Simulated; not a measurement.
# HfInNi2, a composed functional: a self-consistent calculation at fixed positions

Program: an electronic-structure code (development build), plane waves with its own PAW datasets. The cell is a known structure type with other elements put in, at an estimated volume. It was generated, and needn't be a real material.

## Input

Lengths are in Å, energies in eV and positions fractional. Keys for the starting density, mixing and convergence are left out.

```yaml
crystal:
  lattice:
    - [0.0, 3.1256457, 3.1256457]
    - [3.1256457, 0.0, 3.1256457]
    - [3.1256457, 3.1256457, 0.0]
  atoms:
    - { symbol: Hf, position: [0.5, 0.5, 0.5] }
    - { symbol: In, position: [0.0, 0.0, 0.0] }
    - { symbol: Ni, position: [0.25, 0.25, 0.25], spin: 2.0 }
    - { symbol: Ni, position: [0.75, 0.75, 0.75], spin: 2.0 }
kpoints:
  mp_grid: { grid: [5, 5, 5], shift: [0, 0, 0] }
magnetization:
  spin_polarized: true
scf:
  occupations: { method: fermi_dirac }
hamiltonian:
  pseudopotentials: { kind: paw }
  xc:
    exchange: hjs_pbesol
    correlation: pbesol
    exx: { coeff: 0.202, omega: 0.232 }
basis:
  ecutwfc: 420
```

## Result

- Free energy: -32793.0805 eV per cell, -8198.2701 eV per atom (its zero depends on the PAW datasets)
- Energy extrapolated to zero smearing: -32793.0396 eV per cell
- Valence electrons: 75
- k-points at the start of the run: 10
- Spin: collinear
- Total spin moment of the cell: about 0.3 μB

Electrons near each atom are the smooth valence density's integral over a sphere (radii in Å: Hf 1.40, In 1.40, Ni 1.38). The spheres may overlap, only waves up to 11 Å⁻¹ are summed, and the values aren't ionic charges. The spin moments are the program's own, from other spheres that don't overlap.

| Atom | Electrons | Spin moment, μB |
|---|---|---|
| Hf 1 | 23.88 | 0.03 |
| In 2 | 11.66 | 0.01 |
| Ni 3 | 17.85 | 0.13 |
| Ni 4 | 17.85 | 0.13 |

Long-wave Fourier components of the smooth valence density, as its integral over the cell times exp(-iG·r), in electrons:

| h k l | d, Å | Re | Im |
|---|---|---|---|
| 0 0 1 | 3.609 | -10.5 | 0.00 |
| 0 1 0 | 3.609 | -10.5 | 0.00 |
| 1 0 0 | 3.609 | -10.5 | 0.00 |
| 1 1 1 | 3.609 | -10.5 | 0.00 |
| 0 1 1 | 3.126 | -2.29 | 0.00 |
| 1 0 1 | 3.126 | -2.29 | 0.00 |
| 1 1 0 | 3.126 | -2.29 | 0.00 |
| 0 1 -1 | 2.210 | 41.6 | 0.00 |
| 1 0 -1 | 2.210 | 41.6 | 0.00 |
| 1 1 2 | 2.210 | 41.6 | 0.00 |
| 1 2 1 | 2.210 | 41.6 | 0.00 |
| 1 -1 0 | 2.210 | 41.6 | 0.00 |
| 2 1 1 | 2.210 | 41.6 | 0.00 |
| 0 1 2 | 1.885 | -6.94 | 0.00 |

This state isn't known to be the ground state.
